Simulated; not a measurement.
# IrBrH4, r2SCAN: a self-consistent calculation at fixed positions

Program: an electronic-structure code (development build), plane waves with its own PAW datasets. The system is an isolated atom, molecule or cluster in a periodic box.

## Input

Lengths are in Å, energies in eV and positions fractional. Keys for the starting density, mixing and convergence are left out.

```yaml
crystal:
  lattice:
    - [12.616454, 0.0, 0.0]
    - [0.0, 13.642216, 0.0]
    - [0.0, 0.0, 12.859506]
  atoms:
    - { symbol: Ir, position: [0.499780171, 0.555726855, 0.502874679], spin: 1 }
    - { symbol: Br, position: [0.491547264, 0.372816534, 0.563028313] }
    - { symbol: H, position: [0.596872173, 0.627183466, 0.546468814] }
    - { symbol: H, position: [0.403127827, 0.594275961, 0.421262413] }
    - { symbol: H, position: [0.41792347, 0.58250745, 0.60449153] }
    - { symbol: H, position: [0.569773814, 0.518479875, 0.39550847] }
kpoints:
  mp_grid: { grid: [1, 1, 1], shift: [0.0, 0.0, 0.0] }
magnetization:
  spin_polarized: true
scf:
  occupations: { method: fermi_dirac }
hamiltonian:
  pseudopotentials: { kind: paw }
  xc: r2scan
basis:
  ecutwfc: 500
```

## Result

- Free energy: -14800.8564 eV per cell, -2466.8094 eV per atom (its zero depends on the PAW datasets)
- Energy extrapolated to zero smearing: -14800.8351 eV per cell
- Valence electrons: 28
- k-points at the start of the run: 1
- Spin: collinear
- Total spin moment of the cell: about 2.0 μB

Electrons near each atom are the smooth valence density's integral over a sphere (radii in Å: Ir 1.40, Br 1.40, H 0.66). The spheres may overlap, only waves up to 11 Å⁻¹ are summed, and the values aren't ionic charges. The spin moments are the program's own, from other spheres that don't overlap.

| Atom | Electrons | Spin moment, μB |
|---|---|---|
| Ir 1 | 15.95 | 0.30 |
| Br 2 | 5.94 | 0.29 |
| H 3 | 0.64 | 0.01 |
| H 4 | 0.62 | 0.01 |
| H 5 | 0.60 | 0.22 |
| H 6 | 0.60 | 0.23 |

Long-wave Fourier components of the smooth valence density, as its integral over the cell times exp(-iG·r), in electrons:

| h k l | d, Å | Re | Im |
|---|---|---|---|
| 0 1 0 | 13.642 | -23.5 | 2.63 |
| 0 0 1 | 12.860 | -25.9 | 2.70 |
| 1 0 0 | 12.617 | -26.4 | -0.46 |
| 0 1 1 | 9.357 | 23.3 | -4.53 |
| 0 1 -1 | 9.357 | 20.3 | -1.04 |
| 1 1 0 | 9.263 | 22.0 | -2.04 |
| 1 -1 0 | 9.263 | 22.3 | 2.72 |
| 1 0 1 | 9.006 | 24.8 | -2.20 |
| 1 0 -1 | 9.006 | 24.2 | 2.92 |
| 1 1 1 | 7.516 | -22.2 | 3.81 |
| 1 1 -1 | 7.516 | -18.7 | 0.76 |
| 1 -1 1 | 7.516 | -19.6 | -1.02 |
| 1 -1 -1 | 7.516 | -21.9 | -4.63 |
| 0 2 0 | 6.821 | 13.0 | -6.52 |

This state isn't known to be the ground state.
